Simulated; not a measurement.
# B2S4Hg, PBE: a self-consistent calculation at fixed positions

Program: an electronic-structure code (development build), plane waves with its own PAW datasets. The cell is a known structure type with other elements put in, at an estimated volume. It was generated, and needn't be a real material.

## Input

Lengths are in Å, energies in eV and positions fractional. Keys for the starting density, mixing and convergence are left out.

```yaml
crystal:
  lattice:
    - [0.0, 5.176918, 0.0]
    - [5.176918, 0.0, 0.0]
    - [2.588459, 2.588459, -4.882517]
  atoms:
    - { symbol: B, position: [0.75, 0.25, 0.5] }
    - { symbol: S, position: [0.375, 0.375, 0.75] }
    - { symbol: S, position: [0.625, 0.125, 0.25] }
    - { symbol: S, position: [0.875, 0.875, 0.75] }
    - { symbol: S, position: [0.125, 0.625, 0.25] }
    - { symbol: B, position: [0.5, 0.5, 0.0] }
    - { symbol: Hg, position: [0.0, 0.0, 0.0] }
kpoints:
  mp_grid: { grid: [4, 4, 4], shift: [0.0, 0.0, 0.0] }
magnetization:
  spin_polarized: false
scf:
  occupations: { method: fermi_dirac }
  lower_state_search: "off"
hamiltonian:
  pseudopotentials: { kind: paw }
  xc: pbe
basis:
  ecutwfc: 420
```

## Result

- Free energy: -17730.0896 eV per cell, -2532.8699 eV per atom (its zero depends on the PAW datasets)
- Energy extrapolated to zero smearing: -17730.0896 eV per cell
- Valence electrons: 50
- k-points at the start of the run: 14
- Spin: not polarised

Electrons near each atom are the smooth valence density's integral over a sphere (radii in Å: B 1.15, S 1.32, Hg 1.40). The spheres may overlap, only waves up to 11 Å⁻¹ are summed, and the values aren't ionic charges.

| Atom | Electrons |
|---|---|
| B 1 | 2.36 |
| S 2 | 5.47 |
| S 3 | 5.47 |
| S 4 | 5.47 |
| S 5 | 5.47 |
| B 6 | 2.35 |
| Hg 7 | 19.44 |

Long-wave Fourier components of the smooth valence density, as its integral over the cell times exp(-iG·r), in electrons:

| h k l | d, Å | Re | Im |
|---|---|---|---|
| 0 0 1 | 4.883 | 16.3 | 0.00 |
| 0 1 0 | 4.574 | 14.0 | -1.91 |
| 0 1 1 | 4.574 | 14.0 | 1.91 |
| 1 0 0 | 4.574 | 14.0 | 1.91 |
| 1 0 1 | 4.574 | 14.0 | -1.91 |
| 1 1 1 | 3.661 | 14.2 | 0.00 |
| 1 -1 0 | 3.661 | 14.2 | 0.00 |
| 1 1 0 | 2.929 | 14.6 | 9.94 |
| 1 1 2 | 2.929 | 14.6 | -9.94 |
| 1 -1 1 | 2.929 | 14.6 | 9.94 |
| 1 -1 -1 | 2.929 | 14.6 | -9.94 |
| 0 1 2 | 2.756 | 10.6 | -0.86 |
| 0 1 -1 | 2.756 | 10.6 | 0.86 |
| 1 0 2 | 2.756 | 10.6 | 0.86 |

This state isn't known to be the ground state.
